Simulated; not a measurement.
# SnP2, PBE: a self-consistent calculation at fixed positions

Program: an electronic-structure code (development build), plane waves with its own PAW datasets. The cell is a known structure type with other elements put in, then strained and with its atoms displaced. It was generated, and needn't be a real material.

## Input

Lengths are in Å, energies in eV and positions fractional. Keys for the starting density, mixing and convergence are left out.

```yaml
crystal:
  lattice:
    - [0.10736, 3.21, 3.292327]
    - [3.104982, 0.160596, 3.239092]
    - [3.194559, 3.246343, 0.071018]
  atoms:
    - { symbol: Sn, position: [0.055724, 0.999258, 0.927205] }
    - { symbol: P, position: [0.257993, 0.226596, 0.21866] }
    - { symbol: P, position: [0.76821, 0.753308, 0.744953] }
kpoints:
  mp_grid: { grid: [5, 5, 5], shift: [0.5, 0.0, 0.0] }
magnetization:
  spin_polarized: false
scf:
  occupations: { method: fermi_dirac, width: 0.0339 }
  lower_state_search: "off"
hamiltonian:
  pseudopotentials: { kind: paw }
  xc: pbe
basis:
  ecutwfc: 420
```

## Result

- Free energy: -7533.4838 eV per cell, -2511.1613 eV per atom (its zero depends on the PAW datasets)
- Energy extrapolated to zero smearing: -7533.4798 eV per cell
- Valence electrons: 24
- k-points at the start of the run: 63
- Spin: not polarised

Electrons near each atom are the smooth valence density's integral over a sphere (radii in Å: Sn 1.40, P 1.39). The spheres may overlap, only waves up to 11 Å⁻¹ are summed, and the values aren't ionic charges.

| Atom | Electrons |
|---|---|
| Sn 1 | 12.32 |
| P 2 | 4.30 |
| P 3 | 4.31 |

Long-wave Fourier components of the smooth valence density, as its integral over the cell times exp(-iG·r), in electrons:

| h k l | d, Å | Re | Im |
|---|---|---|---|
| 1 1 1 | 3.776 | 8.54 | 0.97 |
| 0 0 1 | 3.668 | 8.88 | 4.20 |
| 1 0 0 | 3.604 | 8.92 | -3.20 |
| 0 1 0 | 3.526 | 9.58 | 0.07 |
| 1 1 0 | 3.228 | 4.11 | -2.85 |
| 1 0 1 | 3.141 | 4.58 | 0.78 |
| 0 1 1 | 3.091 | 3.83 | 3.08 |
| 2 1 1 | 2.296 | 7.43 | -1.45 |
| 1 1 2 | 2.276 | 6.50 | 3.60 |
| 1 2 1 | 2.237 | 7.19 | 0.89 |
| 1 0 -1 | 2.229 | 5.38 | -4.59 |
| 0 1 -1 | 2.209 | 6.53 | -2.66 |
| 1 -1 0 | 2.137 | 6.33 | -2.13 |
| 2 2 1 | 1.969 | 5.05 | -1.21 |

This state isn't known to be the ground state.
